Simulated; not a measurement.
# In3Be3Sm3, PBE: a self-consistent calculation at fixed positions

Program: an electronic-structure code (development build), plane waves with its own PAW datasets. The cell is a known structure type with other elements put in, then strained and with its atoms displaced. It was generated, and needn't be a real material.

## Input

Lengths are in Å, energies in eV and positions fractional. Keys for the starting density, mixing and convergence are left out.

```yaml
crystal:
  lattice:
    - [3.706727, 6.455608, 0.044134]
    - [-3.73536, 6.472139, 0.037557]
    - [0.003482, 0.024967, 3.949137]
  atoms:
    - { symbol: In, position: [0.745252, 0.261984, 0.995314] }
    - { symbol: In, position: [0.243363, 0.032575, 0.968105] }
    - { symbol: In, position: [0.986842, 0.775274, 0.028512] }
    - { symbol: Be, position: [0.009153, 0.011231, 0.545144] }
    - { symbol: Be, position: [0.330442, 0.318857, 0.979377] }
    - { symbol: Be, position: [0.677716, 0.642842, 0.052581] }
    - { symbol: Sm, position: [0.392012, 0.603439, 0.446482] }
    - { symbol: Sm, position: [0.549219, 0.031157, 0.52142] }
    - { symbol: Sm, position: [0.007051, 0.404121, 0.503932] }
kpoints:
  mp_grid: { grid: [3, 3, 5], shift: [0.5, 0.5, 0.0] }
magnetization:
  spin_polarized: false
scf:
  occupations: { method: fermi_dirac }
  lower_state_search: "off"
hamiltonian:
  pseudopotentials: { kind: paw }
  xc: pbe
basis:
  ecutwfc: 420
```

## Result

- Free energy: -41792.2120 eV per cell, -4643.5791 eV per atom (its zero depends on the PAW datasets)
- Energy extrapolated to zero smearing: -41791.0442 eV per cell
- Valence electrons: 93
- k-points at the start of the run: 23
- Spin: not polarised

Electrons near each atom are the smooth valence density's integral over a sphere (radii in Å: In 1.40, Be 1.31, Sm 1.40). The spheres may overlap, only waves up to 11 Å⁻¹ are summed, and the values aren't ionic charges.

| Atom | Electrons |
|---|---|
| In 1 | 11.58 |
| In 2 | 11.70 |
| In 3 | 11.53 |
| Be 4 | 1.76 |
| Be 5 | 1.80 |
| Be 6 | 1.63 |
| Sm 7 | 13.72 |
| Sm 8 | 13.77 |
| Sm 9 | 13.77 |

Long-wave Fourier components of the smooth valence density, as its integral over the cell times exp(-iG·r), in electrons:

| h k l | d, Å | Re | Im |
|---|---|---|---|
| 1 1 0 | 6.463 | 0.39 | -0.99 |
| 0 1 0 | 6.462 | 3.24 | -4.90 |
| 1 0 0 | 6.437 | 1.55 | -4.15 |
| 0 0 1 | 3.949 | -3.36 | -1.32 |
| 1 2 0 | 3.736 | -22.5 | 7.43 |
| 2 1 0 | 3.722 | -15.7 | -0.47 |
| 1 -1 0 | 3.721 | -17.9 | -1.07 |
| 1 1 1 | 3.389 | 16.0 | -4.35 |
| 1 0 1 | 3.378 | 12.9 | 4.46 |
| 0 1 1 | 3.377 | 17.7 | 5.25 |
| 0 1 -1 | 3.362 | 8.23 | -5.48 |
| 1 0 -1 | 3.354 | 13.8 | 3.73 |
| 1 1 -1 | 3.351 | 11.1 | 4.43 |
| 2 2 0 | 3.232 | 10.6 | 3.74 |

This state isn't known to be the ground state.
